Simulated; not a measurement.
# OIn2, PBE: a self-consistent calculation at fixed positions

Program: an electronic-structure code (development build), plane waves with its own PAW datasets. The system is an isolated atom, molecule or cluster in a periodic box.

## Input

Lengths are in Å, energies in eV and positions fractional. Keys for the starting density, mixing and convergence are left out.

```yaml
crystal:
  lattice:
    - [11.793418, 0.0, 0.0]
    - [0.0, 10.265197, 0.0]
    - [0.0, 0.0, 10.876836]
  atoms:
    - { symbol: O, position: [0.555872526, 0.449814631, 0.564333751], spin: 0.3333 }
    - { symbol: In, position: [0.407931565, 0.488648093, 0.556861729], spin: 0.3333 }
    - { symbol: In, position: [0.592068435, 0.550185369, 0.435666249], spin: 0.3333 }
kpoints:
  mp_grid: { grid: [1, 1, 1], shift: [0.0, 0.0, 0.0] }
magnetization:
  spin_polarized: true
scf:
  occupations: { method: fermi_dirac }
hamiltonian:
  pseudopotentials: { kind: paw }
  xc: pbe
basis:
  ecutwfc: 420
total_charge: 1
```

## Result

- Free energy: -11753.1984 eV per cell, -3917.7328 eV per atom (its zero depends on the PAW datasets)
- Energy extrapolated to zero smearing: -11753.1838 eV per cell
- Valence electrons: 31
- k-points at the start of the run: 1
- Spin: collinear
- Total spin moment of the cell: about 0.9 μB

Electrons near each atom are the smooth valence density's integral over a sphere (radii in Å: O 0.95, In 1.40). The spheres may overlap, only waves up to 11 Å⁻¹ are summed, and the values aren't ionic charges. The spin moments are the program's own, from other spheres that don't overlap.

| Atom | Electrons | Spin moment, μB |
|---|---|---|
| O 1 | 5.83 | 0.17 |
| In 2 | 11.82 | 0.02 |
| In 3 | 11.82 | 0.02 |

Long-wave Fourier components of the smooth valence density, as its integral over the cell times exp(-iG·r), in electrons:

| h k l | d, Å | Re | Im |
|---|---|---|---|
| 1 0 0 | 11.793 | -25.7 | 2.10 |
| 0 0 1 | 10.877 | -27.6 | 1.85 |
| 0 1 0 | 10.265 | -28.7 | 0.98 |
| 1 0 1 | 7.995 | 26.7 | -3.46 |
| 1 0 -1 | 7.995 | 19.1 | 0.02 |
| 1 1 0 | 7.743 | 22.2 | -2.19 |
| 1 -1 0 | 7.743 | 25.5 | -1.04 |
| 0 1 1 | 7.465 | 28.0 | -2.71 |
| 0 1 -1 | 7.465 | 23.2 | 1.13 |
| 1 1 1 | 6.308 | -25.4 | 4.43 |
| 1 1 -1 | 6.308 | -14.3 | -0.89 |
| 1 -1 1 | 6.308 | -24.2 | 1.76 |
| 1 -1 -1 | 6.308 | -21.3 | -0.04 |
| 2 0 0 | 5.897 | 13.0 | -3.82 |

This state isn't known to be the ground state.
